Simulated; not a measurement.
# Au4Sr2Sb8, a composed functional: a self-consistent calculation at fixed positions

Program: an electronic-structure code (development build), plane waves with its own PAW datasets. The cell is a slab in vacuum. It was generated, and needn't be a real material.

## Input

Lengths are in Å, energies in eV and positions fractional. Keys for the starting density, mixing and convergence are left out.

```yaml
crystal:
  lattice:
    - [5.856765, 0.0, 0.0]
    - [-1.882807, 11.992022, 0.0]
    - [0.0, 0.0, 14.943523]
  atoms:
    - { symbol: Au, position: [0.544249, 0.655949, 0.274431] }
    - { symbol: Au, position: [0.995864, 0.929804, 0.024469] }
    - { symbol: Au, position: [0.963739, 0.502869, 0.30128] }
    - { symbol: Au, position: [0.176854, 0.12882, 0.186513] }
    - { symbol: Sr, position: [0.425196, 0.357929, 0.338455] }
    - { symbol: Sr, position: [0.088136, 0.827944, 0.247016] }
    - { symbol: Sb, position: [0.185501, 0.600544, 0.068797] }
    - { symbol: Sb, position: [0.575616, 0.635991, 0.098684] }
    - { symbol: Sb, position: [0.584928, 0.93482, 0.096955] }
    - { symbol: Sb, position: [0.671871, 0.009474, 0.333828] }
    - { symbol: Sb, position: [0.998557, 0.453458, 0.151794] }
    - { symbol: Sb, position: [0.609365, 0.430415, 0.104974] }
    - { symbol: Sb, position: [0.596133, 0.12746, 0.118545] }
    - { symbol: Sb, position: [0.834022, 0.170898, 0.247507] }
kpoints:
  mp_grid: { grid: [3, 2, 1], shift: [0.0, 0.5, 0.0] }
magnetization:
  spin_polarized: false
scf:
  occupations: { method: fermi_dirac }
  lower_state_search: "off"
hamiltonian:
  pseudopotentials: { kind: paw }
  xc: { exchange: r2scan, correlation: pbesol }
basis:
  ecutwfc: 500
```

## Result

- Free energy: -111887.8592 eV per cell, -7991.9899 eV per atom (its zero depends on the PAW datasets)
- Energy extrapolated to zero smearing: -111887.7351 eV per cell
- Valence electrons: 216
- k-points at the start of the run: 3
- Spin: not polarised

Electrons near each atom are the smooth valence density's integral over a sphere (radii in Å: Au 1.40, Sr 1.40, Sb 1.40). The spheres may overlap, only waves up to 11 Å⁻¹ are summed, and the values aren't ionic charges.

| Atom | Electrons |
|---|---|
| Au 1 | 17.79 |
| Au 2 | 17.73 |
| Au 3 | 17.96 |
| Au 4 | 18.04 |
| Sr 5 | 7.88 |
| Sr 6 | 7.87 |
| Sb 7 | 13.70 |
| Sb 8 | 13.50 |
| Sb 9 | 13.28 |
| Sb 10 | 13.20 |
| Sb 11 | 13.83 |
| Sb 12 | 13.46 |
| Sb 13 | 13.61 |
| Sb 14 | 13.75 |

Long-wave Fourier components of the smooth valence density, as its integral over the cell times exp(-iG·r), in electrons:

| h k l | d, Å | Re | Im |
|---|---|---|---|
| 0 0 1 | 14.944 | 73.1 | -155 |
| 0 1 0 | 11.992 | -4.02 | 2.25 |
| 0 1 1 | 9.353 | -1.63 | 19.9 |
| 0 1 -1 | 9.353 | 14.0 | 0.62 |
| 0 0 2 | 7.472 | -40.8 | -58.6 |
| 0 1 2 | 6.342 | 8.23 | 18.4 |
| 0 1 -2 | 6.342 | 14.6 | 19.1 |
| 0 2 0 | 5.996 | 49.6 | -29.9 |
| 1 0 0 | 5.786 | -0.54 | 24.9 |
| 0 2 1 | 5.565 | -11.2 | -32.8 |
| 0 2 -1 | 5.565 | 53.0 | 22.3 |
| 1 -1 0 | 5.559 | -5.14 | 17.2 |
| 1 0 1 | 5.396 | 21.5 | 2.58 |
| 1 0 -1 | 5.396 | -18.6 | -2.75 |

This state isn't known to be the ground state.
